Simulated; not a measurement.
# La4I4Br4, r2SCAN: a self-consistent calculation at fixed positions

Program: an electronic-structure code (development build), plane waves with its own PAW datasets. The cell is a known structure type with other elements put in, then strained and with its atoms displaced. It was generated, and needn't be a real material.

## Input

Lengths are in Å, energies in eV and positions fractional. Keys for the starting density, mixing and convergence are left out.

```yaml
crystal:
  lattice:
    - [8.224662, 0.227278, 0.043265]
    - [0.128685, 4.717001, -0.177584]
    - [0.050638, -0.367088, 9.657044]
  atoms:
    - { symbol: La, position: [0.73205, 0.735835, 0.374526] }
    - { symbol: La, position: [0.799046, 0.285919, 0.885616] }
    - { symbol: La, position: [0.2199, 0.748761, 0.140847] }
    - { symbol: La, position: [0.288995, 0.249125, 0.629054] }
    - { symbol: I, position: [0.018792, 0.27257, 0.360148] }
    - { symbol: I, position: [0.471103, 0.755859, 0.819428] }
    - { symbol: I, position: [0.51945, 0.275952, 0.170326] }
    - { symbol: I, position: [0.978472, 0.715032, 0.651325] }
    - { symbol: Br, position: [0.622522, 0.238159, 0.562998] }
    - { symbol: Br, position: [0.841983, 0.768315, 0.047615] }
    - { symbol: Br, position: [0.139092, 0.225816, 0.935088] }
    - { symbol: Br, position: [0.342545, 0.748995, 0.431518] }
kpoints:
  mp_grid: { grid: [3, 4, 2], shift: [0.0, 0.5, 0.0] }
magnetization:
  spin_polarized: false
scf:
  occupations: { method: cold, width: 0.0311 }
  lower_state_search: "off"
hamiltonian:
  pseudopotentials: { kind: paw }
  xc: r2scan
basis:
  ecutwfc: 500
```

## Result

- Free energy: -66361.1980 eV per cell, -5530.0998 eV per atom (its zero depends on the PAW datasets)
- Energy extrapolated to zero smearing: -66361.1977 eV per cell
- Valence electrons: 140
- k-points at the start of the run: 12
- Spin: not polarised

Electrons near each atom are the smooth valence density's integral over a sphere (radii in Å: La 1.40, I 1.40, Br 1.40). The spheres may overlap, only waves up to 11 Å⁻¹ are summed, and the values aren't ionic charges.

| Atom | Electrons |
|---|---|
| La 1 | 8.18 |
| La 2 | 8.24 |
| La 3 | 8.16 |
| La 4 | 8.22 |
| I 5 | 15.17 |
| I 6 | 15.16 |
| I 7 | 15.15 |
| I 8 | 15.17 |
| Br 9 | 6.23 |
| Br 10 | 6.26 |
| Br 11 | 6.22 |
| Br 12 | 6.22 |

Long-wave Fourier components of the smooth valence density, as its integral over the cell times exp(-iG·r), in electrons:

| h k l | d, Å | Re | Im |
|---|---|---|---|
| 0 0 1 | 9.636 | -4.90 | 0.65 |
| 1 0 0 | 8.215 | 0.90 | -1.13 |
| 1 0 1 | 6.294 | -12.4 | 1.66 |
| 1 0 -1 | 6.210 | -14.1 | 1.26 |
| 0 0 2 | 4.818 | -9.69 | 0.61 |
| 0 1 0 | 4.701 | -7.11 | 0.16 |
| 0 1 -1 | 4.358 | 20.3 | -1.53 |
| 1 1 0 | 4.182 | -2.76 | -1.98 |
| 1 0 2 | 4.181 | 0.62 | 7.42 |
| 1 0 -2 | 4.131 | 16.5 | -1.09 |
| 2 0 0 | 4.107 | 22.7 | 4.08 |
| 0 1 1 | 4.104 | -16.2 | 0.86 |
| 1 -1 0 | 3.986 | -2.88 | -2.34 |
| 1 1 -1 | 3.924 | 6.98 | 2.76 |

This state isn't known to be the ground state.
